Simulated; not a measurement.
# HgFCH3, r2SCAN: a self-consistent calculation at fixed positions

Program: an electronic-structure code (development build), plane waves with its own PAW datasets. The system is an isolated atom, molecule or cluster in a periodic box.

## Input

Lengths are in Å, energies in eV and positions fractional. Keys for the starting density, mixing and convergence are left out.

```yaml
crystal:
  lattice:
    - [11.03108, 0.0, 0.0]
    - [0.0, 12.191096, 0.0]
    - [0.0, 0.0, 9.841849]
  atoms:
    - { symbol: Hg, position: [0.536436434, 0.46186323, 0.446849186] }
    - { symbol: F, position: [0.626694228, 0.337784702, 0.418413836] }
    - { symbol: C, position: [0.440835983, 0.589225965, 0.478879496] }
    - { symbol: H, position: [0.496595844, 0.662215298, 0.461834519] }
    - { symbol: H, position: [0.373305772, 0.593290055, 0.420585894] }
    - { symbol: H, position: [0.422323193, 0.594322797, 0.581586164] }
kpoints:
  mp_grid: { grid: [1, 1, 1], shift: [0.0, 0.0, 0.0] }
magnetization:
  spin_polarized: false
scf:
  occupations: { method: fermi_dirac }
  lower_state_search: "off"
hamiltonian:
  pseudopotentials: { kind: paw }
  xc: r2scan
basis:
  ecutwfc: 500
```

## Result

- Free energy: -14935.4252 eV per cell, -2489.2375 eV per atom (its zero depends on the PAW datasets)
- Energy extrapolated to zero smearing: -14935.4252 eV per cell
- Valence electrons: 34
- k-points at the start of the run: 1
- Spin: not polarised

Electrons near each atom are the smooth valence density's integral over a sphere (radii in Å: Hg 1.40, F 0.96, C 1.06, H 0.66). The spheres may overlap, only waves up to 11 Å⁻¹ are summed, and the values aren't ionic charges.

| Atom | Electrons |
|---|---|
| Hg 1 | 19.18 |
| F 2 | 6.80 |
| C 3 | 4.83 |
| H 4 | 0.87 |
| H 5 | 1.09 |
| H 6 | 0.95 |

Long-wave Fourier components of the smooth valence density, as its integral over the cell times exp(-iG·r), in electrons:

| h k l | d, Å | Re | Im |
|---|---|---|---|
| 0 1 0 | 12.191 | -27.7 | -6.68 |
| 1 0 0 | 11.031 | -29.5 | 6.85 |
| 0 0 1 | 9.842 | -30.3 | -10.4 |
| 1 1 0 | 8.180 | 31.3 | 0.35 |
| 1 -1 0 | 8.180 | 18.0 | -9.49 |
| 0 1 1 | 7.658 | 21.0 | 13.7 |
| 0 1 -1 | 7.658 | 28.8 | -2.49 |
| 1 0 1 | 7.344 | 30.0 | 2.87 |
| 1 0 -1 | 7.344 | 23.0 | -14.6 |
| 1 1 1 | 6.291 | -27.3 | -9.78 |
| 1 1 -1 | 6.291 | -28.6 | 9.43 |
| 1 -1 1 | 6.291 | -21.7 | 3.55 |
| 1 -1 -1 | 6.291 | -11.2 | 12.7 |
| 0 2 0 | 6.096 | 14.2 | 8.38 |

This state isn't known to be the ground state.
